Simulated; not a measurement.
# Cu5Al5, r2SCAN: a self-consistent calculation at fixed positions

Program: an electronic-structure code (development build), plane waves with its own PAW datasets. The cell is disordered. It was generated, and needn't be a real material.

## Input

Lengths are in Å, energies in eV and positions fractional. Keys for the starting density, mixing and convergence are left out.

```yaml
crystal:
  lattice:
    - [5.253937, -0.189201, 0.636357]
    - [1.200312, 5.719135, -0.233586]
    - [0.103195, 0.85973, 5.100134]
  atoms:
    - { symbol: Cu, position: [0.580249, 0.202689, 0.618544] }
    - { symbol: Cu, position: [0.755488, 0.994873, 0.051586] }
    - { symbol: Cu, position: [0.225031, 0.960003, 0.832969] }
    - { symbol: Cu, position: [0.697832, 0.679944, 0.483712] }
    - { symbol: Cu, position: [0.571346, 0.624793, 0.986996] }
    - { symbol: Al, position: [0.884965, 0.335995, 0.232895] }
    - { symbol: Al, position: [0.048932, 0.581002, 0.843409] }
    - { symbol: Al, position: [0.286986, 0.541399, 0.408088] }
    - { symbol: Al, position: [0.341921, 0.273306, 0.068814] }
    - { symbol: Al, position: [0.046219, 0.937681, 0.411084] }
kpoints:
  mp_grid: { grid: [4, 3, 4], shift: [0.0, 0.5, 0.0] }
magnetization:
  spin_polarized: false
scf:
  occupations: { method: fermi_dirac }
  lower_state_search: "off"
hamiltonian:
  pseudopotentials: { kind: paw }
  xc: r2scan
basis:
  ecutwfc: 500
```

## Result

- Free energy: -35855.2966 eV per cell, -3585.5297 eV per atom (its zero depends on the PAW datasets)
- Energy extrapolated to zero smearing: -35855.2395 eV per cell
- Valence electrons: 110
- k-points at the start of the run: 26
- Spin: not polarised

Electrons near each atom are the smooth valence density's integral over a sphere (radii in Å: Cu 1.40, Al 1.40). The spheres may overlap, only waves up to 11 Å⁻¹ are summed, and the values aren't ionic charges.

| Atom | Electrons |
|---|---|
| Cu 1 | 18.49 |
| Cu 2 | 18.58 |
| Cu 3 | 18.58 |
| Cu 4 | 18.51 |
| Cu 5 | 18.68 |
| Al 6 | 2.43 |
| Al 7 | 2.29 |
| Al 8 | 2.35 |
| Al 9 | 2.46 |
| Al 10 | 2.24 |

Long-wave Fourier components of the smooth valence density, as its integral over the cell times exp(-iG·r), in electrons:

| h k l | d, Å | Re | Im |
|---|---|---|---|
| 0 1 0 | 5.736 | 16.7 | 15.0 |
| 1 0 0 | 5.190 | -29.5 | 29.3 |
| 0 0 1 | 5.098 | 12.1 | 17.9 |
| 1 1 0 | 4.171 | 3.84 | -7.70 |
| 0 1 1 | 4.032 | 20.5 | 20.5 |
| 1 0 1 | 3.864 | 16.7 | -14.6 |
| 0 1 -1 | 3.621 | 7.76 | -1.84 |
| 1 -1 0 | 3.591 | 18.4 | -7.36 |
| 1 1 1 | 3.537 | 21.5 | 0.66 |
| 1 0 -1 | 3.446 | -11.6 | 1.79 |
| 1 1 -1 | 2.989 | 8.50 | -14.9 |
| 1 -1 1 | 2.951 | 30.7 | 10.8 |
| 1 -1 -1 | 2.920 | -16.6 | 29.0 |
| 0 2 0 | 2.868 | 6.13 | -25.2 |

This state isn't known to be the ground state.
